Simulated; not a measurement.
# SrFeO3, a composed functional: a self-consistent calculation at fixed positions

Program: an electronic-structure code (development build), plane waves with its own PAW datasets. The cell is a known structure type with other elements put in, at an estimated volume. It was generated, and needn't be a real material.

## Input

Lengths are in Å, energies in eV and positions fractional. Keys for the starting density, mixing and convergence are left out.

```yaml
crystal:
  lattice:
    - [-3.86532901, 0.0, 0.0]
    - [0.0, -2.75136119, 2.75936243]
    - [0.0, 2.75136119, 2.75936243]
  atoms:
    - { symbol: Sr, position: [0.0, 0.0, 0.0], spin: 0.0 }
    - { symbol: Fe, position: [0.5, 0.5124, 0.5124], spin: 4.0 }
    - { symbol: O, position: [0.0, 0.4874, 0.4874], spin: 0.0 }
    - { symbol: O, position: [0.5, 0.99184, 0.50524], spin: 0.0 }
    - { symbol: O, position: [0.5, 0.50524, 0.99184], spin: 0.0 }
kpoints:
  mp_grid: { grid: [3, 3, 3], shift: [0, 0, 0] }
magnetization:
  spin_polarized: true
scf:
  occupations: { method: fermi_dirac }
hamiltonian:
  pseudopotentials: { kind: paw }
  xc:
    exchange: pbe
    correlation: pbe
    exx: { coeff: 0.408, omega: 0.154 }
basis:
  ecutwfc: 420
```

## Result

The hybrid ran on the mesh above. Its free energy and density were then corrected to a 5×5×5 mesh, by adding the change that a PBE run showed between the two meshes.

- Free energy: -9731.0684 eV per cell, -1946.2137 eV per atom (its zero depends on the PAW datasets)
- Valence electrons: 44
- k-points at the start of the run: 8
- Spin: collinear
- Total spin moment of the cell: about 4.0 μB

Electrons near each atom are the smooth valence density's integral over a sphere (radii in Å: Sr 1.40, Fe 1.40, O 0.95). The spheres may overlap, only waves up to 11 Å⁻¹ are summed, and the values aren't ionic charges. The spin moments are the program's own, from other spheres that don't overlap.

| Atom | Electrons | Spin moment, μB |
|---|---|---|
| Sr 1 | 8.01 | 0.00 |
| Fe 2 | 16.31 | 3.76 |
| O 3 | 5.73 | -0.04 |
| O 4 | 5.73 | -0.04 |
| O 5 | 5.73 | -0.04 |

Long-wave Fourier components of the smooth valence density, as the integral over the cell of the density times exp(-iG·r), in electrons:

| h k l | d, Å | Re | Im |
|---|---|---|---|
| 0 0 1 | 3.897 | -11.5 | 1.01 |
| 0 1 0 | 3.897 | -11.5 | 1.01 |
| 1 0 0 | 3.865 | -11.6 | 0.00 |
| 0 1 1 | 2.759 | 10.2 | -1.15 |
| 0 1 -1 | 2.751 | 10.4 | 0.00 |
| 1 0 1 | 2.744 | 10.3 | -1.53 |
| 1 0 -1 | 2.744 | 10.3 | 1.53 |
| 1 1 0 | 2.744 | 10.3 | -1.53 |
| 1 -1 0 | 2.744 | 10.3 | 1.53 |
| 1 1 1 | 2.246 | 4.48 | 2.13 |
| 1 -1 -1 | 2.246 | 4.48 | -2.13 |
| 1 1 -1 | 2.241 | 4.36 | 0.00 |
| 1 -1 1 | 2.241 | 4.36 | 0.00 |
| 0 0 2 | 1.948 | 18.8 | -0.68 |

This state isn't known to be the ground state. The atoms' spin moments are those before the correction to the finer mesh. A hybrid can settle in a wrong state on a partly filled d or f shell, so these values are doubtful.
